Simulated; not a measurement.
# WB15N16, r2SCAN: a self-consistent calculation at fixed positions

Program: an electronic-structure code (development build), plane waves with its own PAW datasets. The cell is a crystal's, with a point defect. It was generated, and needn't be a real material.

## Input

Lengths are in Å, energies in eV and positions fractional. Keys for the starting density, mixing and convergence are left out.

```yaml
crystal:
  lattice:
    - [-3.61508902, 3.61508902, 3.61508902]
    - [3.61508902, -3.61508902, 3.61508902]
    - [3.61508902, 3.61508902, -3.61508902]
  atoms:
    - { symbol: W, position: [0.0, 0.0, 0.0], spin: 1.0 }
    - { symbol: B, position: [0.0, 0.25, 0.75] }
    - { symbol: B, position: [0.0, 0.5, 0.5] }
    - { symbol: B, position: [0.0, 0.75, 0.25] }
    - { symbol: B, position: [0.25, 0.0, 0.75] }
    - { symbol: B, position: [0.25, 0.25, 0.5] }
    - { symbol: B, position: [0.25, 0.5, 0.25] }
    - { symbol: B, position: [0.25, 0.75, 0.0] }
    - { symbol: B, position: [0.5, 0.0, 0.5] }
    - { symbol: B, position: [0.5, 0.25, 0.25] }
    - { symbol: B, position: [0.5, 0.5, 0.0] }
    - { symbol: B, position: [0.5, 0.75, 0.75] }
    - { symbol: B, position: [0.75, 0.0, 0.25] }
    - { symbol: B, position: [0.75, 0.25, 0.0] }
    - { symbol: B, position: [0.75, 0.5, 0.75] }
    - { symbol: B, position: [0.75, 0.75, 0.5] }
    - { symbol: "N", position: [0.25, 0.25, 0.25] }
    - { symbol: "N", position: [0.25, 0.5, 0.0] }
    - { symbol: "N", position: [0.25, 0.75, 0.75] }
    - { symbol: "N", position: [0.25, 0.0, 0.5] }
    - { symbol: "N", position: [0.5, 0.25, 0.0] }
    - { symbol: "N", position: [0.5, 0.5, 0.75] }
    - { symbol: "N", position: [0.5, 0.75, 0.5] }
    - { symbol: "N", position: [0.5, 0.0, 0.25] }
    - { symbol: "N", position: [0.75, 0.25, 0.75] }
    - { symbol: "N", position: [0.75, 0.5, 0.5] }
    - { symbol: "N", position: [0.75, 0.75, 0.25] }
    - { symbol: "N", position: [0.75, 0.0, 0.0] }
    - { symbol: "N", position: [0.0, 0.25, 0.5] }
    - { symbol: "N", position: [0.0, 0.5, 0.25] }
    - { symbol: "N", position: [0.0, 0.75, 0.0] }
    - { symbol: "N", position: [0.0, 0.0, 0.75] }
kpoints:
  mp_grid: { grid: [4, 4, 4], shift: [0.0, 0.0, 0.0] }
magnetization:
  spin_polarized: true
scf:
  occupations: { method: fermi_dirac }
hamiltonian:
  pseudopotentials: { kind: paw }
  xc: r2scan
basis:
  ecutwfc: 500
total_charge: 2
```

## Result

- Free energy: -18950.7992 eV per cell, -592.2125 eV per atom (its zero depends on the PAW datasets)
- Energy extrapolated to zero smearing: -18950.7358 eV per cell
- Valence electrons: 137
- k-points at the start of the run: 8
- Spin: collinear
- Total spin moment of the cell: about 1.0 μB

Electrons near each atom are the smooth valence density's integral over a sphere (radii in Å: W 1.40, B 1.15, N 1.02). The spheres may overlap, only waves up to 11 Å⁻¹ are summed, and the values aren't ionic charges. The spin moments are the program's own, from other spheres that don't overlap.

| Atom | Electrons | Spin moment, μB |
|---|---|---|
| W 1 | 17.40 | 0.18 |
| B 2 | 4.24 | 0.01 |
| B 3 | 4.23 | 0.00 |
| B 4 | 4.24 | 0.01 |
| B 5 | 4.24 | 0.01 |
| B 6 | 4.24 | 0.01 |
| B 7 | 4.24 | 0.01 |
| B 8 | 4.24 | 0.01 |
| B 9 | 4.23 | 0.00 |
| B 10 | 4.24 | 0.01 |
| B 11 | 4.23 | 0.00 |
| B 12 | 4.24 | 0.01 |
| B 13 | 4.24 | 0.01 |
| B 14 | 4.24 | 0.01 |
| B 15 | 4.24 | 0.01 |
| B 16 | 4.24 | 0.01 |
| N 17 | 6.12 | 0.00 |
| N 18 | 5.50 | 0.00 |
| N 19 | 5.50 | 0.00 |
| N 20 | 5.50 | 0.00 |
| N 21 | 5.50 | 0.00 |
| N 22 | 5.50 | 0.00 |
| N 23 | 5.50 | 0.00 |
| N 24 | 5.50 | 0.00 |
| N 25 | 5.50 | 0.00 |
| N 26 | 5.50 | 0.00 |
| N 27 | 5.50 | 0.00 |
| N 28 | 6.12 | 0.00 |
| N 29 | 5.50 | 0.00 |
| N 30 | 5.50 | 0.00 |
| N 31 | 6.12 | 0.00 |
| N 32 | 6.12 | 0.00 |

Long-wave Fourier components of the smooth valence density, as its integral over the cell times exp(-iG·r), in electrons:

| h k l | d, Å | Re | Im |
|---|---|---|---|
| 0 0 1 | 5.112 | 8.64 | 0.00 |
| 0 1 0 | 5.112 | 8.64 | 0.00 |
| 0 1 -1 | 5.112 | 8.64 | 0.00 |
| 1 0 0 | 5.112 | 8.64 | 0.00 |
| 1 0 -1 | 5.112 | 8.64 | 0.00 |
| 1 -1 0 | 5.112 | 8.64 | 0.00 |
| 1 1 -1 | 3.615 | 7.23 | 0.00 |
| 1 -1 1 | 3.615 | 7.23 | 0.00 |
| 1 -1 -1 | 3.615 | 7.23 | 0.00 |
| 0 1 1 | 2.952 | 6.11 | -0.02 |
| 0 1 -2 | 2.952 | 6.11 | -0.02 |
| 0 2 -1 | 2.952 | 6.11 | 0.02 |
| 1 0 1 | 2.952 | 6.11 | -0.02 |
| 1 0 -2 | 2.952 | 6.11 | -0.02 |

This state isn't known to be the ground state.
